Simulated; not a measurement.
# H2F2Zn2P2, a composed functional: a self-consistent calculation at fixed positions

Program: an electronic-structure code (development build), plane waves with its own PAW datasets. The cell is a known structure type with other elements put in, at an estimated volume. It was generated, and needn't be a real material.

## Input

Lengths are in Å, energies in eV and positions fractional. Keys for the starting density, mixing and convergence are left out.

```yaml
crystal:
  lattice:
    - [3.536095, 0.0, 0.0]
    - [0.0, 3.536095, 0.0]
    - [0.0, 0.0, 7.903952]
  atoms:
    - { symbol: H, position: [0.25, 0.25, 0.3424] }
    - { symbol: H, position: [0.75, 0.75, 0.6576] }
    - { symbol: F, position: [0.25, 0.75, 0.5] }
    - { symbol: F, position: [0.75, 0.25, 0.5] }
    - { symbol: Zn, position: [0.25, 0.75, 0.0] }
    - { symbol: Zn, position: [0.75, 0.25, 0.0] }
    - { symbol: P, position: [0.75, 0.75, 0.1642] }
    - { symbol: P, position: [0.25, 0.25, 0.8358] }
kpoints:
  mp_grid: { grid: [5, 5, 3], shift: [0.5, 0.5, 0.5] }
magnetization:
  spin_polarized: false
scf:
  occupations: { method: cold, width: 0.0647 }
  lower_state_search: "off"
hamiltonian:
  pseudopotentials: { kind: paw }
  xc: { exchange: { rpbe: 0.84, pbe: 0.16 }, correlation: lyp }
basis:
  ecutwfc: 420
```

## Result

- Free energy: -9807.8619 eV per cell, -1225.9827 eV per atom (its zero depends on the PAW datasets)
- Energy extrapolated to zero smearing: -9807.8632 eV per cell
- Valence electrons: 50
- k-points at the start of the run: 12
- Spin: not polarised

Electrons near each atom are the smooth valence density's integral over a sphere (radii in Å: H 0.66, F 0.96, Zn 1.40, P 1.39). The spheres may overlap, only waves up to 11 Å⁻¹ are summed, and the values aren't ionic charges.

| Atom | Electrons |
|---|---|
| H 1 | 0.33 |
| H 2 | 0.33 |
| F 3 | 6.47 |
| F 4 | 6.47 |
| Zn 5 | 12.40 |
| Zn 6 | 12.40 |
| P 7 | 4.89 |
| P 8 | 4.89 |

Long-wave Fourier components of the smooth valence density, as its integral over the cell times exp(-iG·r), in electrons:

| h k l | d, Å | Re | Im |
|---|---|---|---|
| 0 0 1 | 7.904 | 12.2 | 0.00 |
| 0 0 2 | 3.952 | 28.5 | 0.00 |
| 0 1 1 | 3.228 | 2.67 | 0.00 |
| 0 1 -1 | 3.228 | -2.67 | 0.00 |
| 1 0 1 | 3.228 | 2.67 | 0.00 |
| 1 0 -1 | 3.228 | -2.67 | 0.00 |
| 0 1 2 | 2.635 | 3.10 | 0.00 |
| 0 1 -2 | 2.635 | -3.10 | 0.00 |
| 1 0 2 | 2.635 | 3.10 | 0.00 |
| 1 0 -2 | 2.635 | -3.10 | 0.00 |
| 0 0 3 | 2.635 | 3.79 | 0.00 |
| 1 1 0 | 2.500 | 21.8 | 0.00 |
| 1 -1 0 | 2.500 | -21.8 | 0.00 |
| 1 1 1 | 2.384 | 4.64 | 0.00 |

This state isn't known to be the ground state.
